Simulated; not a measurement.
# P8Au4Ba2, r2SCAN: a self-consistent calculation at fixed positions

Program: an electronic-structure code (development build), plane waves with its own PAW datasets. The cell is a crystal's, with a point defect. It was generated, and needn't be a real material.

## Input

Lengths are in Å, energies in eV and positions fractional. Keys for the starting density, mixing and convergence are left out.

```yaml
crystal:
  lattice:
    - [-3.180612, 4.30823, 0.014602]
    - [3.144844, 0.009684, 10.640733]
    - [3.265285, 4.370463, -0.032002]
  atoms:
    - { symbol: P, position: [0.280578, 0.570457, 0.964511] }
    - { symbol: Au, position: [0.968131, 0.923866, 0.279192] }
    - { symbol: Au, position: [0.702381, 0.421588, 0.045343] }
    - { symbol: Au, position: [0.028747, 0.075955, 0.712144] }
    - { symbol: Ba, position: [0.117446, 0.254947, 0.129717] }
    - { symbol: Ba, position: [0.880483, 0.745647, 0.876326] }
    - { symbol: P, position: [0.119227, 0.591309, 0.398208] }
    - { symbol: P, position: [0.473893, 0.591226, 0.503022] }
    - { symbol: P, position: [0.496889, 0.903784, 0.47523] }
    - { symbol: P, position: [0.403574, 0.904279, 0.11535] }
    - { symbol: P, position: [0.875316, 0.402168, 0.603382] }
    - { symbol: Au, position: [0.535545, 0.407449, 0.477919] }
    - { symbol: P, position: [0.48254, 0.09081, 0.532974] }
    - { symbol: P, position: [0.608312, 0.0905, 0.882034] }
kpoints:
  mp_grid: { grid: [4, 2, 4], shift: [0.5, 0.5, 0.5] }
magnetization:
  spin_polarized: true
scf:
  occupations: { method: fermi_dirac, width: 0.0323 }
hamiltonian:
  pseudopotentials: { kind: paw }
  xc: r2scan
total_charge: -1
basis:
  ecutwfc: 500
```

## Result

- Free energy: -70647.5795 eV per cell, -5046.2557 eV per atom (its zero depends on the PAW datasets)
- Energy extrapolated to zero smearing: -70647.5718 eV per cell
- Valence electrons: 137
- k-points at the start of the run: 16
- Spin: collinear, with every site's spin moment under 0.01 μB

Electrons near each atom are the smooth valence density's integral over a sphere (radii in Å: P 1.39, Au 1.40, Ba 1.40). The spheres may overlap, only waves up to 11 Å⁻¹ are summed, and the values aren't ionic charges.

| Atom | Electrons |
|---|---|
| P 1 | 4.54 |
| Au 2 | 18.09 |
| Au 3 | 18.30 |
| Au 4 | 18.20 |
| Ba 5 | 7.40 |
| Ba 6 | 7.39 |
| P 7 | 4.87 |
| P 8 | 5.10 |
| P 9 | 4.94 |
| P 10 | 5.03 |
| P 11 | 5.17 |
| Au 12 | 18.66 |
| P 13 | 4.99 |
| P 14 | 5.11 |

Long-wave Fourier components of the smooth valence density, as its integral over the cell times exp(-iG·r), in electrons:

| h k l | d, Å | Re | Im |
|---|---|---|---|
| 0 1 0 | 10.663 | 0.15 | -14.0 |
| 0 2 0 | 5.332 | 32.5 | 22.5 |
| 0 0 1 | 5.089 | -5.19 | -5.94 |
| 0 1 1 | 5.056 | 3.39 | 6.71 |
| 1 0 0 | 4.995 | 8.84 | 14.7 |
| 1 -1 0 | 4.974 | 28.8 | -20.6 |
| 1 0 1 | 4.339 | 11.3 | 11.3 |
| 0 1 -1 | 4.237 | -10.3 | -3.31 |
| 0 2 1 | 4.181 | 20.4 | -2.95 |
| 1 1 0 | 4.176 | 35.8 | -4.12 |
| 1 -2 0 | 4.140 | 18.8 | 20.6 |
| 1 -1 1 | 4.024 | -19.0 | -3.60 |
| 1 1 1 | 4.013 | -1.06 | -14.5 |
| 0 3 0 | 3.554 | 4.52 | -21.8 |

This state isn't known to be the ground state.
